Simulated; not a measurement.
# ReTiSi2As2Ta2, r2SCAN +U: a self-consistent calculation at fixed positions

Program: an electronic-structure code (development build), plane waves with its own PAW datasets. The cell is a stack of two films. It was generated, and needn't be a real material.

## Input

Lengths are in Å, energies in eV and positions fractional. Keys for the starting density, mixing and convergence are left out.

```yaml
crystal:
  lattice:
    - [3.336207, 0.003186, -0.000446]
    - [-0.003186, -3.337678, 0.000668]
    - [-0.001649, -0.002472, 12.356076]
  atoms:
    - { symbol: Re, position: [0.081888, 0.520565, 0.051378], spin: 2.0 }
    - { symbol: Ti, position: [0.539379, 0.980527, 0.158313], spin: 1.0 }
    - { symbol: Si, position: [0.1086, 0.955364, 0.355198] }
    - { symbol: Si, position: [0.609656, 0.465573, 0.335288] }
    - { symbol: As, position: [0.156104, 0.479764, 0.769741] }
    - { symbol: As, position: [0.613594, 0.021408, 0.625527] }
    - { symbol: Ta, position: [0.12814, 0.500016, 0.534271] }
    - { symbol: Ta, position: [0.639605, 0.042656, 0.866994] }
kpoints:
  mp_grid: { grid: [5, 5, 2], shift: [0.0, 0.0, 0.0] }
magnetization:
  spin_polarized: true
scf:
  occupations: { method: fermi_dirac }
hamiltonian:
  pseudopotentials: { kind: paw }
  xc: r2scan
  hubbard:
    projectors: atomic
    sites:
      - { species: Re, l: d, u_eff: 1.35 }
      - { species: Ti, l: d, u_eff: 6.76 }
basis:
  ecutwfc: 500
```

## Result

- Free energy: -44273.3870 eV per cell, -5534.1734 eV per atom (its zero depends on the PAW datasets)
- Energy extrapolated to zero smearing: -44273.3475 eV per cell
- Valence electrons: 91
- k-points at the start of the run: 26
- Spin: collinear
- Total spin moment of the cell: about 0.2 μB

Electrons near each atom are the smooth valence density's integral over a sphere (radii in Å: Re 1.40, Ti 1.40, Si 1.40, As 1.40, Ta 1.40). The spheres may overlap, only waves up to 11 Å⁻¹ are summed, and the values aren't ionic charges. The spin moments are the program's own, from other spheres that don't overlap.

| Atom | Electrons | Spin moment, μB |
|---|---|---|
| Re 1 | 13.45 | -1.62 |
| Ti 2 | 11.05 | 1.57 |
| Si 3 | 3.81 | -0.06 |
| Si 4 | 3.75 | -0.06 |
| As 5 | 14.44 | -0.02 |
| As 6 | 14.46 | -0.01 |
| Ta 7 | 11.27 | -0.04 |
| Ta 8 | 11.06 | 0.25 |

Long-wave Fourier components of the smooth valence density, as its integral over the cell times exp(-iG·r), in electrons:

| h k l | d, Å | Re | Im |
|---|---|---|---|
| 0 0 1 | 12.356 | 3.55 | 16.2 |
| 0 0 2 | 6.178 | -0.39 | -15.7 |
| 0 0 3 | 4.119 | -8.78 | -3.50 |
| 0 1 0 | 3.338 | -1.54 | -2.53 |
| 1 0 0 | 3.336 | -1.45 | -4.15 |
| 0 1 1 | 3.223 | 3.51 | -1.90 |
| 0 1 -1 | 3.222 | -6.42 | 4.06 |
| 1 0 -1 | 3.221 | 0.53 | -2.11 |
| 1 0 1 | 3.221 | 2.76 | 1.46 |
| 0 0 4 | 3.089 | -7.82 | -15.6 |
| 0 1 2 | 2.937 | -3.92 | -3.27 |
| 0 1 -2 | 2.936 | -7.92 | 7.13 |
| 1 0 -2 | 2.936 | 6.67 | -5.99 |
| 1 0 2 | 2.935 | 8.79 | 4.53 |

This state isn't known to be the ground state.
